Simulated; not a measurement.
# O2F4Sn4, PBE: a self-consistent calculation at fixed positions

Program: an electronic-structure code (development build), plane waves with its own PAW datasets. The cell is a slab in vacuum. It was generated, and needn't be a real material.

## Input

Lengths are in Å, energies in eV and positions fractional. Keys for the starting density, mixing and convergence are left out.

```yaml
crystal:
  lattice:
    - [6.241278, 0.0, 0.0]
    - [1.434168, -8.39583, 0.0]
    - [0.0, 0.0, 14.51008]
  atoms:
    - { symbol: O, position: [0.396089, 0.724572, 0.208368] }
    - { symbol: O, position: [0.60752, 0.698027, 0.049775] }
    - { symbol: F, position: [0.493048, 0.043305, 0.109043] }
    - { symbol: F, position: [0.144945, 0.592935, 0.055438] }
    - { symbol: F, position: [0.492634, 0.383892, 0.12807] }
    - { symbol: F, position: [0.857831, 0.828569, 0.213753] }
    - { symbol: Sn, position: [0.685883, 0.589905, 0.18165] }
    - { symbol: Sn, position: [0.301847, 0.818013, 0.080993] }
    - { symbol: Sn, position: [0.199416, 0.334735, 0.063485] }
    - { symbol: Sn, position: [0.782376, 0.080679, 0.189673] }
kpoints:
  mp_grid: { grid: [3, 2, 1], shift: [0.0, 0.5, 0.0] }
magnetization:
  spin_polarized: false
scf:
  occupations: { method: fermi_dirac }
  lower_state_search: "off"
hamiltonian:
  pseudopotentials: { kind: paw }
  xc: pbe
basis:
  ecutwfc: 420
```

## Result

- Free energy: -28463.3693 eV per cell, -2846.3369 eV per atom (its zero depends on the PAW datasets)
- Energy extrapolated to zero smearing: -28463.3289 eV per cell
- Valence electrons: 96
- k-points at the start of the run: 3
- Spin: not polarised

Electrons near each atom are the smooth valence density's integral over a sphere (radii in Å: O 0.95, F 0.96, Sn 1.40). The spheres may overlap, only waves up to 11 Å⁻¹ are summed, and the values aren't ionic charges.

| Atom | Electrons |
|---|---|
| O 1 | 5.64 |
| O 2 | 5.58 |
| F 3 | 6.65 |
| F 4 | 6.66 |
| F 5 | 6.66 |
| F 6 | 6.65 |
| Sn 7 | 12.22 |
| Sn 8 | 12.24 |
| Sn 9 | 11.93 |
| Sn 10 | 11.93 |

Long-wave Fourier components of the smooth valence density, as its integral over the cell times exp(-iG·r), in electrons:

| h k l | d, Å | Re | Im |
|---|---|---|---|
| 0 0 1 | 14.510 | 60.5 | -62.9 |
| 0 1 0 | 8.396 | -4.72 | 16.6 |
| 0 1 1 | 7.267 | 5.28 | 7.17 |
| 0 1 -1 | 7.267 | -18.6 | 8.55 |
| 0 0 2 | 7.255 | -2.03 | -64.2 |
| 1 0 0 | 6.152 | -16.4 | -0.49 |
| 1 0 1 | 5.664 | -0.27 | -0.97 |
| 1 0 -1 | 5.664 | -22.2 | -24.0 |
| 0 1 2 | 5.489 | -1.35 | -1.53 |
| 0 1 -2 | 5.489 | -15.7 | -7.29 |
| 1 1 0 | 5.416 | 0.25 | 1.34 |
| 1 1 1 | 5.074 | -2.53 | -5.16 |
| 1 1 -1 | 5.074 | -6.34 | 4.65 |
| 0 0 3 | 4.837 | -24.9 | -24.4 |

This state isn't known to be the ground state.
